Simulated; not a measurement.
# Sn2N4S4C4, PBE: a self-consistent calculation at fixed positions

Program: an electronic-structure code (development build), plane waves with its own PAW datasets. The cell is a slab in vacuum. It was generated, and needn't be a real material.

## Input

Lengths are in Å, energies in eV and positions fractional. Keys for the starting density, mixing and convergence are left out.

```yaml
crystal:
  lattice:
    - [5.72025, 0.0, 0.0]
    - [1.975021, -9.909592, 0.0]
    - [0.0, 0.0, 14.604888]
  atoms:
    - { symbol: Sn, position: [0.171106, 0.266355, 0.057405] }
    - { symbol: Sn, position: [0.750741, 0.802467, 0.279804] }
    - { symbol: "N", position: [0.772996, 0.9121, 0.028162] }
    - { symbol: "N", position: [0.1458, 0.153241, 0.30996] }
    - { symbol: "N", position: [0.340753, 0.407591, 0.292056] }
    - { symbol: "N", position: [0.574678, 0.661776, 0.045028] }
    - { symbol: S, position: [0.799938, 0.455186, 0.248786] }
    - { symbol: S, position: [0.118288, 0.611257, 0.088994] }
    - { symbol: C, position: [0.53299, 0.426553, 0.274063] }
    - { symbol: C, position: [0.38531, 0.642327, 0.062805] }
    - { symbol: C, position: [0.735739, 0.014854, 0.069989] }
    - { symbol: C, position: [0.192157, 0.055279, 0.268029] }
    - { symbol: S, position: [0.686714, 0.147238, 0.12743] }
    - { symbol: S, position: [0.235278, 0.917269, 0.207649] }
kpoints:
  mp_grid: { grid: [3, 2, 1], shift: [0.0, 0.0, 0.0] }
magnetization:
  spin_polarized: false
scf:
  occupations: { method: fermi_dirac }
  lower_state_search: "off"
hamiltonian:
  pseudopotentials: { kind: paw }
  xc: pbe
basis:
  ecutwfc: 420
```

## Result

- Free energy: -18187.6374 eV per cell, -1299.1170 eV per atom (its zero depends on the PAW datasets)
- Energy extrapolated to zero smearing: -18187.5860 eV per cell
- Valence electrons: 88
- k-points at the start of the run: 4
- Spin: not polarised

Electrons near each atom are the smooth valence density's integral over a sphere (radii in Å: Sn 1.40, N 1.02, S 1.32, C 1.06). The spheres may overlap, only waves up to 11 Å⁻¹ are summed, and the values aren't ionic charges.

| Atom | Electrons |
|---|---|
| Sn 1 | 11.77 |
| Sn 2 | 11.76 |
| N 3 | 5.16 |
| N 4 | 5.26 |
| N 5 | 5.19 |
| N 6 | 5.23 |
| S 7 | 5.50 |
| S 8 | 5.47 |
| C 9 | 4.81 |
| C 10 | 4.85 |
| C 11 | 4.97 |
| C 12 | 4.99 |
| S 13 | 5.74 |
| S 14 | 5.59 |

Long-wave Fourier components of the smooth valence density, as its integral over the cell times exp(-iG·r), in electrons:

| h k l | d, Å | Re | Im |
|---|---|---|---|
| 0 0 1 | 14.605 | 33.2 | -59.1 |
| 0 1 0 | 9.910 | 3.11 | -0.58 |
| 0 1 1 | 8.200 | 1.29 | -3.88 |
| 0 1 -1 | 8.200 | 0.65 | 0.89 |
| 0 0 2 | 7.302 | -10.9 | -18.1 |
| 0 1 2 | 5.879 | -3.78 | -4.19 |
| 0 1 -2 | 5.879 | 0.72 | -2.24 |
| 1 0 0 | 5.610 | 1.12 | 0.15 |
| 1 1 0 | 5.351 | -13.0 | -0.33 |
| 1 0 1 | 5.237 | 2.13 | -2.43 |
| 1 0 -1 | 5.237 | -0.38 | -1.54 |
| 1 1 1 | 5.024 | -6.46 | 11.0 |
| 1 1 -1 | 5.024 | -1.94 | -3.52 |
| 0 2 0 | 4.955 | -6.56 | 3.10 |

This state isn't known to be the ground state.
